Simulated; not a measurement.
# O3Sn2K2, PBE: a self-consistent calculation at fixed positions

Program: an electronic-structure code (development build), plane waves with its own PAW datasets. The cell is strained, with displaced atoms. It was generated, and needn't be a real material.

## Input

Lengths are in Å, energies in eV and positions fractional. Keys for the starting density, mixing and convergence are left out.

```yaml
crystal:
  lattice:
    - [3.101346, 1.805261, 4.769741]
    - [-3.065037, 1.787052, 4.753533]
    - [0.002385, -3.48129, 4.721364]
  atoms:
    - { symbol: O, position: [0.982024, 0.983573, 0.50485] }
    - { symbol: O, position: [0.48662, 0.998856, 0.966165] }
    - { symbol: O, position: [0.966035, 0.516061, 0.007309] }
    - { symbol: Sn, position: [0.213777, 0.247942, 0.253441] }
    - { symbol: Sn, position: [0.790294, 0.713008, 0.768216] }
    - { symbol: K, position: [0.990229, 0.014389, 0.999385] }
    - { symbol: K, position: [0.52347, 0.493621, 0.48569] }
kpoints:
  mp_grid: { grid: [4, 4, 4], shift: [0.5, 0.5, 0.5] }
magnetization:
  spin_polarized: false
scf:
  occupations: { method: fermi_dirac, width: 0.0915 }
  lower_state_search: "off"
hamiltonian:
  pseudopotentials: { kind: paw }
  xc: pbe
basis:
  ecutwfc: 420
```

## Result

- Free energy: -16827.6447 eV per cell, -2403.9492 eV per atom (its zero depends on the PAW datasets)
- Energy extrapolated to zero smearing: -16827.6447 eV per cell
- Valence electrons: 64
- k-points at the start of the run: 32
- Spin: not polarised

Electrons near each atom are the smooth valence density's integral over a sphere (radii in Å: O 0.95, Sn 1.40, K 1.40). The spheres may overlap, only waves up to 11 Å⁻¹ are summed, and the values aren't ionic charges.

| Atom | Electrons |
|---|---|
| O 1 | 5.67 |
| O 2 | 5.58 |
| O 3 | 5.83 |
| Sn 4 | 12.22 |
| Sn 5 | 12.95 |
| K 6 | 7.85 |
| K 7 | 7.83 |

Long-wave Fourier components of the smooth valence density, as its integral over the cell times exp(-iG·r), in electrons:

| h k l | d, Å | Re | Im |
|---|---|---|---|
| 1 0 0 | 5.019 | 10.6 | 2.78 |
| 0 1 0 | 4.981 | 3.15 | -0.02 |
| 0 0 1 | 4.924 | 6.39 | 0.48 |
| 1 1 1 | 4.748 | -19.7 | -3.27 |
| 1 1 0 | 4.271 | -12.8 | -3.10 |
| 1 0 1 | 4.251 | -12.0 | 0.47 |
| 0 1 1 | 4.246 | -12.9 | 0.69 |
| 1 -1 0 | 3.083 | 21.3 | -4.11 |
| 1 0 -1 | 3.063 | 21.7 | 1.08 |
| 0 1 -1 | 3.048 | 21.5 | 1.07 |
| 2 1 1 | 2.979 | 20.2 | -1.06 |
| 1 2 1 | 2.962 | 21.5 | -0.66 |
| 1 1 2 | 2.931 | 21.3 | -1.70 |
| 1 -1 -1 | 2.617 | -16.3 | 1.09 |

This state isn't known to be the ground state.
